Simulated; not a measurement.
# Se8Lu4Cd2, PBE: a self-consistent calculation at fixed positions

Program: an electronic-structure code (development build), plane waves with its own PAW datasets. The cell is a known structure type with other elements put in, then strained and with its atoms displaced. It was generated, and needn't be a real material.

## Input

Lengths are in Å, energies in eV and positions fractional. Keys for the starting density, mixing and convergence are left out.

```yaml
crystal:
  lattice:
    - [0.004851, 5.862816, 5.858225]
    - [5.87356, -0.005156, 5.868232]
    - [5.870996, 5.870259, -0.002592]
  atoms:
    - { symbol: Se, position: [0.36544, 0.344946, 0.403174] }
    - { symbol: Se, position: [0.358439, 0.898208, 0.872572] }
    - { symbol: Se, position: [0.370657, 0.362855, 0.903904] }
    - { symbol: Se, position: [0.88782, 0.424025, 0.88224] }
    - { symbol: Se, position: [0.884485, 0.376344, 0.379303] }
    - { symbol: Se, position: [0.883509, 0.861097, 0.842148] }
    - { symbol: Se, position: [0.374675, 0.875649, 0.406637] }
    - { symbol: Se, position: [0.901354, 0.849446, 0.382033] }
    - { symbol: Lu, position: [0.625959, 0.60999, 0.608738] }
    - { symbol: Lu, position: [0.143861, 0.638855, 0.625606] }
    - { symbol: Lu, position: [0.638259, 0.619035, 0.144555] }
    - { symbol: Lu, position: [0.63241, 0.12238, 0.617047] }
    - { symbol: Cd, position: [0.986468, 0.977332, 0.987033] }
    - { symbol: Cd, position: [0.228777, 0.252244, 0.222192] }
kpoints:
  mp_grid: { grid: [3, 3, 3], shift: [0.5, 0.5, 0.5] }
magnetization:
  spin_polarized: false
scf:
  occupations: { method: fermi_dirac }
  lower_state_search: "off"
hamiltonian:
  pseudopotentials: { kind: paw }
  xc: pbe
basis:
  ecutwfc: 420
```

## Result

- Free energy: -119207.6999 eV per cell, -8514.8357 eV per atom (its zero depends on the PAW datasets)
- Energy extrapolated to zero smearing: -119207.6978 eV per cell
- Valence electrons: 268
- k-points at the start of the run: 14
- Spin: not polarised

Electrons near each atom are the smooth valence density's integral over a sphere (radii in Å: Se 1.40, Lu 1.40, Cd 1.40). The spheres may overlap, only waves up to 11 Å⁻¹ are summed, and the values aren't ionic charges.

| Atom | Electrons |
|---|---|
| Se 1 | 14.99 |
| Se 2 | 15.02 |
| Se 3 | 15.33 |
| Se 4 | 15.07 |
| Se 5 | 15.26 |
| Se 6 | 15.26 |
| Se 7 | 15.17 |
| Se 8 | 15.04 |
| Lu 9 | 22.72 |
| Lu 10 | 22.84 |
| Lu 11 | 22.70 |
| Lu 12 | 22.71 |
| Cd 13 | 18.71 |
| Cd 14 | 19.08 |

Long-wave Fourier components of the smooth valence density, as its integral over the cell times exp(-iG·r), in electrons:

| h k l | d, Å | Re | Im |
|---|---|---|---|
| 0 1 0 | 6.782 | -15.7 | 17.8 |
| 0 0 1 | 6.779 | -19.7 | 15.9 |
| 1 1 1 | 6.774 | -31.7 | -2.98 |
| 1 0 0 | 6.767 | -5.67 | 9.90 |
| 0 1 1 | 5.870 | -7.18 | 2.04 |
| 1 0 1 | 5.869 | 9.40 | -2.93 |
| 1 1 0 | 5.864 | -6.73 | 2.15 |
| 0 1 -1 | 4.153 | 31.8 | -10.3 |
| 1 2 1 | 4.151 | 33.7 | -1.69 |
| 1 1 2 | 4.151 | 29.2 | -2.11 |
| 1 -1 0 | 4.149 | 31.0 | -14.9 |
| 1 0 -1 | 4.146 | 30.8 | -3.24 |
| 2 1 1 | 4.144 | 27.9 | -5.56 |
| 1 -1 1 | 3.541 | 44.4 | -44.3 |

This state isn't known to be the ground state.
